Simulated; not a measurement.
# SrPb, a composed functional: a self-consistent calculation at fixed positions

Program: an electronic-structure code (development build), plane waves with its own PAW datasets. The cell is a known structure type with other elements put in, then strained and with its atoms displaced. It was generated, and needn't be a real material.

## Input

Lengths are in Å, energies in eV and positions fractional. Keys for the starting density, mixing and convergence are left out.

```yaml
crystal:
  lattice:
    - [-0.002653, 3.155693, 3.095966]
    - [3.057778, -0.060414, 3.153726]
    - [3.022426, 3.178102, -0.025062]
  atoms:
    - { symbol: Sr, position: [0.026235, 0.999903, 0.996984] }
    - { symbol: Pb, position: [0.496271, 0.480635, 0.484504] }
kpoints:
  mp_grid: { grid: [5, 5, 5], shift: [0.5, 0.0, 0.5] }
magnetization:
  spin_polarized: false
scf:
  occupations: { method: cold, width: 0.0585 }
  lower_state_search: "off"
hamiltonian:
  pseudopotentials: { kind: paw }
  xc:
    exchange: { pbe: { weight: 1.0, kappa: 0.639, mu: 0.257 } }
    correlation: pbesol
basis:
  ecutwfc: 420
```

## Result

- Free energy: -15544.1058 eV per cell, -7772.0529 eV per atom (its zero depends on the PAW datasets)
- Energy extrapolated to zero smearing: -15544.1051 eV per cell
- Valence electrons: 24
- k-points at the start of the run: 63
- Spin: not polarised

Electrons near each atom are the smooth valence density's integral over a sphere (radii in Å: Sr 1.40, Pb 1.40). The spheres may overlap, only waves up to 11 Å⁻¹ are summed, and the values aren't ionic charges.

| Atom | Electrons |
|---|---|
| Sr 1 | 8.21 |
| Pb 2 | 12.23 |

Long-wave Fourier components of the smooth valence density, as its integral over the cell times exp(-iG·r), in electrons:

| h k l | d, Å | Re | Im |
|---|---|---|---|
| 0 1 0 | 3.665 | -3.21 | -1.09 |
| 0 0 1 | 3.609 | -3.23 | -0.76 |
| 1 0 0 | 3.577 | -3.34 | -1.13 |
| 1 1 1 | 3.574 | -3.06 | -2.94 |
| 1 0 1 | 3.196 | 12.8 | 0.26 |
| 1 1 0 | 3.136 | 12.5 | 0.36 |
| 0 1 1 | 3.041 | 12.0 | 1.75 |
| 0 1 -1 | 2.268 | 8.23 | 0.07 |
| 1 -1 0 | 2.216 | 7.86 | -0.98 |
| 2 1 1 | 2.210 | 7.63 | 0.42 |
| 1 2 1 | 2.195 | 7.43 | 1.35 |
| 1 1 2 | 2.190 | 7.49 | 1.29 |
| 1 0 -1 | 2.172 | 7.61 | -0.87 |
| 1 -1 1 | 1.937 | -1.81 | -0.30 |

This state isn't known to be the ground state.
